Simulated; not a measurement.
# K2PtCl6, a composed functional: a self-consistent calculation at fixed positions

Program: an electronic-structure code (development build), plane waves with its own PAW datasets. The cell is strained, with displaced atoms. It was generated, and needn't be a real material.

## Input

Lengths are in Å, energies in eV and positions fractional. Keys for the starting density, mixing and convergence are left out.

```yaml
crystal:
  lattice:
    - [0.001068, 4.831865, 4.829757]
    - [4.827316, 0.004786, 4.826039]
    - [4.829769, 4.8306, 0.002333]
  atoms:
    - { symbol: K, position: [0.266774, 0.254292, 0.226528] }
    - { symbol: K, position: [0.767412, 0.77519, 0.764522] }
    - { symbol: Pt, position: [0.009964, 0.998487, 0.995146] }
    - { symbol: Cl, position: [0.808953, 0.237739, 0.183008] }
    - { symbol: Cl, position: [0.214437, 0.752164, 0.272279] }
    - { symbol: Cl, position: [0.22135, 0.765667, 0.755642] }
    - { symbol: Cl, position: [0.751377, 0.234125, 0.786632] }
    - { symbol: Cl, position: [0.248346, 0.229001, 0.771639] }
    - { symbol: Cl, position: [0.783269, 0.751818, 0.22737] }
kpoints:
  mp_grid: { grid: [3, 3, 3], shift: [0.0, 0.5, 0.0] }
magnetization:
  spin_polarized: false
scf:
  occupations: { method: fermi_dirac, width: 0.1176 }
  lower_state_search: "off"
hamiltonian:
  pseudopotentials: { kind: paw }
  xc: { exchange: { rpw86: 0.63, slater: 0.37 }, correlation: pbe }
basis:
  ecutwfc: 420
```

## Result

- Free energy: -21914.2657 eV per cell, -2434.9184 eV per atom (its zero depends on the PAW datasets)
- Energy extrapolated to zero smearing: -21914.2655 eV per cell
- Valence electrons: 78
- k-points at the start of the run: 14
- Spin: not polarised

Electrons near each atom are the smooth valence density's integral over a sphere (radii in Å: K 1.40, Pt 1.40, Cl 1.28). The spheres may overlap, only waves up to 11 Å⁻¹ are summed, and the values aren't ionic charges.

| Atom | Electrons |
|---|---|
| K 1 | 7.80 |
| K 2 | 7.81 |
| Pt 3 | 17.60 |
| Cl 4 | 6.50 |
| Cl 5 | 6.22 |
| Cl 6 | 6.28 |
| Cl 7 | 6.27 |
| Cl 8 | 6.27 |
| Cl 9 | 6.25 |

Long-wave Fourier components of the smooth valence density, as the integral over the cell of the density times exp(-iG·r), in electrons:

| h k l | d, Å | Re | Im |
|---|---|---|---|
| 1 1 1 | 5.578 | 14.6 | 0.12 |
| 1 0 0 | 5.576 | 20.9 | -1.25 |
| 0 0 1 | 5.574 | 21.5 | 0.93 |
| 0 1 0 | 5.571 | 18.6 | 0.18 |
| 1 0 1 | 4.829 | 11.6 | 1.46 |
| 0 1 1 | 4.828 | 12.1 | -1.25 |
| 1 1 0 | 4.827 | 11.5 | 2.87 |
| 2 1 1 | 3.416 | 14.2 | -3.60 |
| 1 1 2 | 3.416 | 14.9 | -2.12 |
| 1 0 -1 | 3.414 | 15.7 | 2.57 |
| 1 2 1 | 3.413 | 14.0 | -3.76 |
| 1 -1 0 | 3.413 | 15.2 | -2.18 |
| 0 1 -1 | 3.412 | 14.8 | -5.54 |
| 2 1 2 | 2.913 | 11.6 | -1.13 |

This state isn't known to be the ground state.
